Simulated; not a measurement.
# Er4As4Te4, LDA: a self-consistent calculation at fixed positions

Program: an electronic-structure code (development build), plane waves with its own PAW datasets. The cell is strained, with displaced atoms. It was generated, and needn't be a real material.

## Input

Lengths are in Å, energies in eV and positions fractional. Keys for the starting density, mixing and convergence are left out.

```yaml
crystal:
  lattice:
    - [7.405173, 0.048201, 0.026944]
    - [0.025938, 3.956695, 0.04829]
    - [0.035291, 0.117541, 9.60205]
  atoms:
    - { symbol: Er, position: [0.220442, 0.255092, 0.342931] }
    - { symbol: Er, position: [0.264565, 0.726542, 0.841823] }
    - { symbol: Er, position: [0.737843, 0.251, 0.154427] }
    - { symbol: Er, position: [0.767899, 0.75391, 0.664812] }
    - { symbol: As, position: [0.101001, 0.248963, 0.036602] }
    - { symbol: As, position: [0.405246, 0.75789, 0.540705] }
    - { symbol: As, position: [0.602371, 0.247216, 0.465732] }
    - { symbol: As, position: [0.897707, 0.748432, 0.964362] }
    - { symbol: Te, position: [0.076928, 0.246602, 0.64799] }
    - { symbol: Te, position: [0.418014, 0.760791, 0.140374] }
    - { symbol: Te, position: [0.585248, 0.258578, 0.852338] }
    - { symbol: Te, position: [0.907219, 0.766385, 0.356628] }
kpoints:
  mp_grid: { grid: [3, 5, 2], shift: [0.5, 0.5, 0.0] }
magnetization:
  spin_polarized: false
scf:
  occupations: { method: fermi_dirac }
  lower_state_search: "off"
hamiltonian:
  pseudopotentials: { kind: paw }
  xc: lda
basis:
  ecutwfc: 420
```

## Result

- Free energy: -93864.1274 eV per cell, -7822.0106 eV per atom (its zero depends on the PAW datasets)
- Energy extrapolated to zero smearing: -93863.0407 eV per cell
- Valence electrons: 212
- k-points at the start of the run: 16
- Spin: not polarised

Electrons near each atom are the smooth valence density's integral over a sphere (radii in Å: Er 1.40, As 1.40, Te 1.40). The spheres may overlap, only waves up to 11 Å⁻¹ are summed, and the values aren't ionic charges.

| Atom | Electrons |
|---|---|
| Er 1 | 20.04 |
| Er 2 | 20.08 |
| Er 3 | 20.09 |
| Er 4 | 20.12 |
| As 5 | 14.08 |
| As 6 | 14.06 |
| As 7 | 14.04 |
| As 8 | 14.08 |
| Te 9 | 14.24 |
| Te 10 | 14.21 |
| Te 11 | 14.25 |
| Te 12 | 14.24 |

Long-wave Fourier components of the smooth valence density, as its integral over the cell times exp(-iG·r), in electrons:

| h k l | d, Å | Re | Im |
|---|---|---|---|
| 0 0 1 | 9.600 | 1.34 | 1.99 |
| 1 0 0 | 7.405 | 2.17 | 2.38 |
| 1 0 1 | 5.883 | 7.96 | -1.81 |
| 1 0 -1 | 5.843 | 8.16 | 1.03 |
| 0 0 2 | 4.800 | 2.57 | -0.72 |
| 1 0 2 | 4.041 | 25.1 | 1.05 |
| 1 0 -2 | 4.015 | -28.0 | -2.19 |
| 0 1 0 | 3.956 | -0.38 | -0.24 |
| 2 0 0 | 3.702 | -27.9 | -1.26 |
| 0 1 1 | 3.689 | -33.2 | -2.31 |
| 0 1 -1 | 3.626 | 27.4 | 3.37 |
| 1 1 0 | 3.508 | 0.16 | 0.25 |
| 1 -1 0 | 3.470 | 0.90 | 5.08 |
| 2 0 1 | 3.462 | 5.53 | 2.04 |

This state isn't known to be the ground state.
